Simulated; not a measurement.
# S16Rh8, r2SCAN: a self-consistent calculation at fixed positions

Program: an electronic-structure code (development build), plane waves with its own PAW datasets. The cell is a crystal's, with a point defect. It was generated, and needn't be a real material.

## Input

Lengths are in Å, energies in eV and positions fractional. Keys for the starting density, mixing and convergence are left out.

```yaml
crystal:
  lattice:
    - [5.463845, -0.108312, -5.386075]
    - [-0.082853, 5.679241, 0.025459]
    - [5.774792, -0.057394, 5.697022]
  atoms:
    - { symbol: S, position: [0.024483, 0.98217, 0.009552] }
    - { symbol: Rh, position: [0.517222, 0.964537, 0.460389] }
    - { symbol: Rh, position: [0.009628, 0.003459, 0.522627] }
    - { symbol: Rh, position: [0.494284, 0.983119, 0.971199] }
    - { symbol: Rh, position: [0.242446, 0.484914, 0.267249] }
    - { symbol: Rh, position: [0.740707, 0.532175, 0.743264] }
    - { symbol: Rh, position: [0.267042, 0.480563, 0.734392] }
    - { symbol: Rh, position: [0.736897, 0.482721, 0.262537] }
    - { symbol: S, position: [0.014233, 0.38289, 0.415777] }
    - { symbol: S, position: [0.491263, 0.403391, 0.873144] }
    - { symbol: S, position: [0.128816, 0.611307, 0.983007] }
    - { symbol: S, position: [0.611216, 0.586556, 0.487718] }
    - { symbol: S, position: [0.097913, 0.11129, 0.747272] }
    - { symbol: S, position: [0.626831, 0.093074, 0.225556] }
    - { symbol: S, position: [0.24679, 0.87959, 0.373924] }
    - { symbol: Rh, position: [0.759158, 0.92841, 0.874375] }
    - { symbol: S, position: [0.017203, 0.610809, 0.605117] }
    - { symbol: S, position: [0.480848, 0.591078, 0.129098] }
    - { symbol: S, position: [0.38218, 0.401895, 0.49895] }
    - { symbol: S, position: [0.848526, 0.371705, 0.987294] }
    - { symbol: S, position: [0.351528, 0.850909, 0.750741] }
    - { symbol: S, position: [0.862204, 0.87558, 0.257765] }
    - { symbol: S, position: [0.230819, 0.118418, 0.102311] }
    - { symbol: S, position: [0.757792, 0.115611, 0.622692] }
kpoints:
  mp_grid: { grid: [3, 3, 3], shift: [0.5, 0.0, 0.0] }
magnetization:
  spin_polarized: false
scf:
  occupations: { method: fermi_dirac, width: 0.0164 }
  lower_state_search: "off"
hamiltonian:
  pseudopotentials: { kind: paw }
  xc: r2scan
basis:
  ecutwfc: 500
```

## Result

- Free energy: -65814.5050 eV per cell, -2742.2710 eV per atom (its zero depends on the PAW datasets)
- Energy extrapolated to zero smearing: -65814.4971 eV per cell
- Valence electrons: 232
- k-points at the start of the run: 14
- Spin: not polarised

Electrons near each atom are the smooth valence density's integral over a sphere (radii in Å: S 1.32, Rh 1.40). The spheres may overlap, only waves up to 11 Å⁻¹ are summed, and the values aren't ionic charges.

| Atom | Electrons |
|---|---|
| S 1 | 5.93 |
| Rh 2 | 16.64 |
| Rh 3 | 17.11 |
| Rh 4 | 16.77 |
| Rh 5 | 16.84 |
| Rh 6 | 16.60 |
| Rh 7 | 17.15 |
| Rh 8 | 16.68 |
| S 9 | 5.89 |
| S 10 | 5.70 |
| S 11 | 5.39 |
| S 12 | 6.00 |
| S 13 | 5.83 |
| S 14 | 5.66 |
| S 15 | 5.63 |
| Rh 16 | 16.70 |
| S 17 | 5.81 |
| S 18 | 5.56 |
| S 19 | 5.94 |
| S 20 | 5.38 |
| S 21 | 5.63 |
| S 22 | 5.44 |
| S 23 | 5.78 |
| S 24 | 5.66 |

Long-wave Fourier components of the smooth valence density, as its integral over the cell times exp(-iG·r), in electrons:

| h k l | d, Å | Re | Im |
|---|---|---|---|
| 0 0 1 | 8.111 | -8.35 | 10.1 |
| 1 0 0 | 7.669 | -12.1 | 8.78 |
| 0 1 0 | 5.677 | -2.15 | 7.12 |
| 1 0 1 | 5.611 | -17.1 | 10.9 |
| 1 0 -1 | 5.535 | -5.01 | 3.28 |
| 0 1 -1 | 4.682 | 8.63 | -5.66 |
| 1 -1 0 | 4.624 | 2.71 | 16.0 |
| 0 1 1 | 4.621 | -1.15 | 7.93 |
| 1 1 0 | 4.504 | -8.16 | 6.18 |
| 0 0 2 | 4.055 | -8.10 | 18.2 |
| 1 -1 1 | 4.051 | -13.6 | 10.5 |
| 1 -1 -1 | 3.984 | -0.86 | -8.84 |
| 1 1 -1 | 3.943 | -5.40 | 5.98 |
| 1 1 1 | 3.933 | -16.2 | 5.91 |

This state isn't known to be the ground state.
